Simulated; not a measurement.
# Ru2, LDA: a self-consistent calculation at fixed positions

Program: an electronic-structure code (development build), plane waves with its own PAW datasets. The system is an isolated atom, molecule or cluster in a periodic box.

## Input

Lengths are in Å, energies in eV and positions fractional. Keys for the starting density, mixing and convergence are left out.

```yaml
crystal:
  lattice:
    - [10.620646, 0.0, 0.0]
    - [0.0, 9.145005, 0.0]
    - [0.0, 0.0, 9.187522]
  atoms:
    - { symbol: Ru, position: [0.351907563, 0.441739203, 0.408122179], spin: 4.0 }
    - { symbol: Ru, position: [0.648092437, 0.558260797, 0.591877821], spin: -4.0 }
kpoints:
  mp_grid: { grid: [1, 1, 1], shift: [0.0, 0.0, 0.0] }
magnetization:
  spin_polarized: true
scf:
  occupations: { method: fermi_dirac }
hamiltonian:
  pseudopotentials: { kind: paw }
  xc: lda
basis:
  ecutwfc: 420
```

## Result

- Free energy: -11500.0972 eV per cell, -5750.0486 eV per atom (its zero depends on the PAW datasets)
- Energy extrapolated to zero smearing: -11499.7737 eV per cell
- Valence electrons: 32
- k-points at the start of the run: 1
- Spin: collinear
- Total spin moment of the cell: about 0.0 μB

Electrons near each atom are the smooth valence density's integral over a sphere (radii in Å: Ru 1.40). The spheres may overlap, only waves up to 11 Å⁻¹ are summed, and the values aren't ionic charges. The spin moments are the program's own, from other spheres that don't overlap.

| Atom | Electrons | Spin moment, μB |
|---|---|---|
| Ru 1 | 14.44 | 3.12 |
| Ru 2 | 14.44 | -3.12 |

Long-wave Fourier components of the smooth valence density, as its integral over the cell times exp(-iG·r), in electrons:

| h k l | d, Å | Re | Im |
|---|---|---|---|
| 1 0 0 | 10.621 | -18.3 | 0.00 |
| 0 0 1 | 9.188 | -25.2 | 0.00 |
| 0 1 0 | 9.145 | -28.0 | 0.00 |
| 1 0 1 | 6.948 | 1.99 | 0.00 |
| 1 0 -1 | 6.948 | 26.9 | 0.00 |
| 1 1 0 | 6.930 | 7.91 | 0.00 |
| 1 -1 0 | 6.930 | 24.2 | 0.00 |
| 0 1 1 | 6.481 | 16.7 | 0.00 |
| 0 1 -1 | 6.481 | 27.6 | 0.00 |
| 1 1 1 | 5.533 | 7.86 | 0.00 |
| 1 1 -1 | 5.533 | -20.4 | 0.00 |
| 1 -1 1 | 5.533 | -11.3 | 0.00 |
| 1 -1 -1 | 5.533 | -27.0 | 0.00 |
| 2 0 0 | 5.310 | -7.44 | 0.00 |

This state isn't known to be the ground state.
